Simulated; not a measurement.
# Mn3O8Cd2, r2SCAN: a self-consistent calculation at fixed positions

Program: an electronic-structure code (development build), plane waves with its own PAW datasets. The cell is strained, with displaced atoms. It was generated, and needn't be a real material.

## Input

Lengths are in Å, energies in eV and positions fractional. Keys for the starting density, mixing and convergence are left out.

```yaml
crystal:
  lattice:
    - [0.071209, 6.127956, -0.070869]
    - [5.466155, -2.997734, 0.055129]
    - [1.660312, 0.07692, -4.741832]
  atoms:
    - { symbol: Mn, position: [0.256715, 0.992937, 0.006572] }
    - { symbol: Mn, position: [0.744938, 0.003437, 0.993879] }
    - { symbol: O, position: [0.083985, 0.172444, 0.098763] }
    - { symbol: O, position: [0.925825, 0.844854, 0.890694] }
    - { symbol: Mn, position: [0.010985, 0.992022, 0.497771] }
    - { symbol: O, position: [0.331682, 0.170552, 0.608765] }
    - { symbol: O, position: [0.134614, 0.823462, 0.381001] }
    - { symbol: O, position: [0.675632, 0.824698, 0.395676] }
    - { symbol: O, position: [0.860388, 0.190885, 0.607879] }
    - { symbol: Cd, position: [0.724493, 0.444389, 0.3424] }
    - { symbol: Cd, position: [0.274783, 0.555637, 0.661604] }
    - { symbol: O, position: [0.600748, 0.201398, 0.068399] }
    - { symbol: O, position: [0.403902, 0.788402, 0.933694] }
kpoints:
  mp_grid: { grid: [4, 4, 4], shift: [0.0, 0.0, 0.0] }
magnetization:
  spin_polarized: false
scf:
  occupations: { method: tetrahedron }
  lower_state_search: "off"
hamiltonian:
  pseudopotentials: { kind: paw }
  xc: r2scan
basis:
  ecutwfc: 500
```

## Result

- Free energy: -32791.6174 eV per cell, -2522.4321 eV per atom (its zero depends on the PAW datasets)
- Valence electrons: 133
- k-points at the start of the run: 36
- Spin: not polarised

Electrons near each atom are the smooth valence density's integral over a sphere (radii in Å: Mn 1.40, O 0.95, Cd 1.40). The spheres may overlap, only waves up to 11 Å⁻¹ are summed, and the values aren't ionic charges.

| Atom | Electrons |
|---|---|
| Mn 1 | 15.57 |
| Mn 2 | 15.50 |
| O 3 | 5.68 |
| O 4 | 5.72 |
| Mn 5 | 15.88 |
| O 6 | 5.65 |
| O 7 | 5.76 |
| O 8 | 5.63 |
| O 9 | 5.65 |
| Cd 10 | 18.53 |
| Cd 11 | 18.52 |
| O 12 | 5.62 |
| O 13 | 5.62 |

Long-wave Fourier components of the smooth valence density, as its integral over the cell times exp(-iG·r), in electrons:

| h k l | d, Å | Re | Im |
|---|---|---|---|
| 1 0 0 | 5.312 | 9.10 | -0.81 |
| 1 -1 0 | 5.244 | 6.81 | -1.36 |
| 0 1 0 | 5.199 | 24.6 | 0.54 |
| 0 0 1 | 4.747 | -3.61 | 0.08 |
| 0 1 1 | 4.268 | 21.2 | -0.64 |
| 1 0 1 | 3.924 | 13.3 | -0.43 |
| 1 -1 -1 | 3.803 | 15.1 | 2.58 |
| 1 -1 1 | 3.291 | -35.2 | 2.08 |
| 1 0 -1 | 3.250 | -33.2 | 0.03 |
| 2 -1 0 | 3.063 | 17.3 | -2.11 |
| 0 1 -1 | 3.045 | 29.5 | 0.08 |
| 1 1 0 | 3.035 | 26.4 | -0.36 |
| 1 -2 0 | 2.998 | 25.4 | -3.37 |
| 1 1 1 | 2.994 | -34.5 | 0.47 |

This state isn't known to be the ground state.
